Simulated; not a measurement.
# Tm2Co4, r2SCAN: a self-consistent calculation at fixed positions

Program: an electronic-structure code (development build), plane waves with its own PAW datasets. The cell is a known structure type with other elements put in, at an estimated volume. It was generated, and needn't be a real material.

## Input

Lengths are in Å, energies in eV and positions fractional. Keys for the starting density, mixing and convergence are left out.

```yaml
crystal:
  lattice:
    - [0.0, 3.589006, 3.589006]
    - [3.589006, 0.0, 3.589006]
    - [3.589006, 3.589006, 0.0]
  atoms:
    - { symbol: Tm, position: [0.0, 0.0, 0.0] }
    - { symbol: Tm, position: [0.25, 0.25, 0.25] }
    - { symbol: Co, position: [0.625, 0.625, 0.625] }
    - { symbol: Co, position: [0.125, 0.625, 0.625] }
    - { symbol: Co, position: [0.625, 0.625, 0.125] }
    - { symbol: Co, position: [0.625, 0.125, 0.625] }
kpoints:
  mp_grid: { grid: [4, 4, 4], shift: [0.0, 0.0, 0.0] }
magnetization:
  spin_polarized: false
scf:
  occupations: { method: fermi_dirac, width: 0.0269 }
  lower_state_search: standard
hamiltonian:
  pseudopotentials: { kind: paw }
  xc: r2scan
basis:
  ecutwfc: 500
```

## Result

- Free energy: -46368.6136 eV per cell, -7728.1023 eV per atom (its zero depends on the PAW datasets)
- Energy extrapolated to zero smearing: -46368.5599 eV per cell
- Valence electrons: 114
- k-points at the start of the run: 36 (the crystal's symmetry wasn't imposed)
- Spin: not polarised

Electrons near each atom are the smooth valence density's integral over a sphere (radii in Å: Tm 1.40, Co 1.39). The spheres may overlap, only waves up to 11 Å⁻¹ are summed, and the values aren't ionic charges.

| Atom | Electrons |
|---|---|
| Tm 1 | 21.03 |
| Tm 2 | 21.03 |
| Co 3 | 16.75 |
| Co 4 | 16.75 |
| Co 5 | 16.75 |
| Co 6 | 16.75 |

Long-wave Fourier components of the smooth valence density, as its integral over the cell times exp(-iG·r), in electrons:

| h k l | d, Å | Re | Im |
|---|---|---|---|
| 0 0 1 | 4.144 | -1.99 | 1.99 |
| 0 1 0 | 4.144 | -1.99 | 1.99 |
| 1 0 0 | 4.144 | -1.99 | 1.99 |
| 1 1 1 | 4.144 | -1.99 | -1.99 |
| 1 2 1 | 2.538 | 28.2 | 0.00 |
| 2 1 1 | 2.538 | 28.2 | 0.00 |
| 0 1 -1 | 2.538 | 28.2 | 0.00 |
| 1 0 -1 | 2.538 | 28.2 | 0.00 |
| 1 1 2 | 2.538 | 28.2 | 0.00 |
| 1 -1 0 | 2.538 | 28.2 | 0.00 |
| 0 1 2 | 2.164 | 26.9 | 26.9 |
| 0 2 1 | 2.164 | 26.9 | 26.9 |
| 1 0 2 | 2.164 | 26.9 | 26.9 |
| 1 1 -1 | 2.164 | 26.9 | -26.9 |

This state isn't known to be the ground state.
